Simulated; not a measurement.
# FeV, PBE with spin-orbit coupling: a self-consistent calculation at fixed positions

Program: an electronic-structure code (development build), plane waves with its own PAW datasets. The cell is a known structure type with other elements put in, at an estimated volume. It was generated, and needn't be a real material.

## Input

Lengths are in Å, energies in eV and positions fractional. Keys for the starting density, mixing and convergence are left out.

```yaml
crystal:
  lattice:
    - [0.0, 2.53958147, 2.53958147]
    - [2.53958147, 0.0, 2.53958147]
    - [2.53958147, 2.53958147, 0.0]
  atoms:
    - { symbol: Fe, position: [0.0, 0.0, 0.0], spin: 4, spin_axis: [0.0, 0.70711, 0.70711] }
    - { symbol: V, position: [0.25, 0.25, 0.25], spin: 2, spin_axis: [0.0, 0.70711, 0.70711] }
kpoints:
  mp_grid: { grid: [6, 6, 6], shift: [0.0, 0.0, 0.0] }
magnetization:
  noncollinear: true
  spin_orbit: true
scf:
  occupations: { method: gaussian, width: 0.0331 }
hamiltonian:
  pseudopotentials: { kind: paw_fr }
  xc: pbe
basis:
  ecutwfc: 420
```

## Result

- Free energy: -7390.3798 eV per cell, -3695.1899 eV per atom (its zero depends on the PAW datasets)
- Energy extrapolated to zero smearing: -7390.3789 eV per cell
- Valence electrons: 29
- k-points at the start of the run: 75
- Spin: spinor wavefunctions
- Total spin moment of the cell: about (0.0, 0.4, 0.4) μB

Electrons near each atom are the smooth valence density's integral over a sphere (radii in Å: Fe 1.40, V 1.40). The spheres may overlap, only waves up to 11 Å⁻¹ are summed, and the values aren't ionic charges. The spin moments are the program's own, under a smooth weight round each atom that overlaps its neighbours', so an atom can show some of a neighbour's spin and they needn't add up to the total.

| Atom | Electrons | Spin moment (x, y, z), μB |
|---|---|---|
| Fe 1 | 16.22 | 0.00, -0.25, -0.25 |
| V 2 | 12.64 | 0.00, 0.56, 0.56 |

Long-wave Fourier components of the smooth valence density, as the integral over the cell of the density times exp(-iG·r), in electrons:

| h k l | d, Å | Re | Im |
|---|---|---|---|
| 0 1 0 | 2.933 | 11.3 | -8.17 |
| 1 0 0 | 2.933 | 11.3 | -8.17 |
| 1 1 1 | 2.933 | 11.3 | 8.17 |
| 0 0 1 | 2.933 | 11.3 | -8.17 |
| 0 1 1 | 2.540 | 3.01 | 0.00 |
| 1 0 1 | 2.540 | 3.01 | 0.00 |
| 1 1 0 | 2.540 | 3.01 | 0.00 |
| 1 -1 0 | 1.796 | 12.6 | 0.00 |
| 0 1 -1 | 1.796 | 12.6 | 0.00 |
| 1 0 -1 | 1.796 | 12.6 | 0.00 |
| 1 2 1 | 1.796 | 12.6 | 0.00 |
| 2 1 1 | 1.796 | 12.6 | 0.00 |
| 1 1 2 | 1.796 | 12.6 | 0.00 |
| 0 2 1 | 1.531 | 6.08 | 3.84 |

This state isn't known to be the ground state.
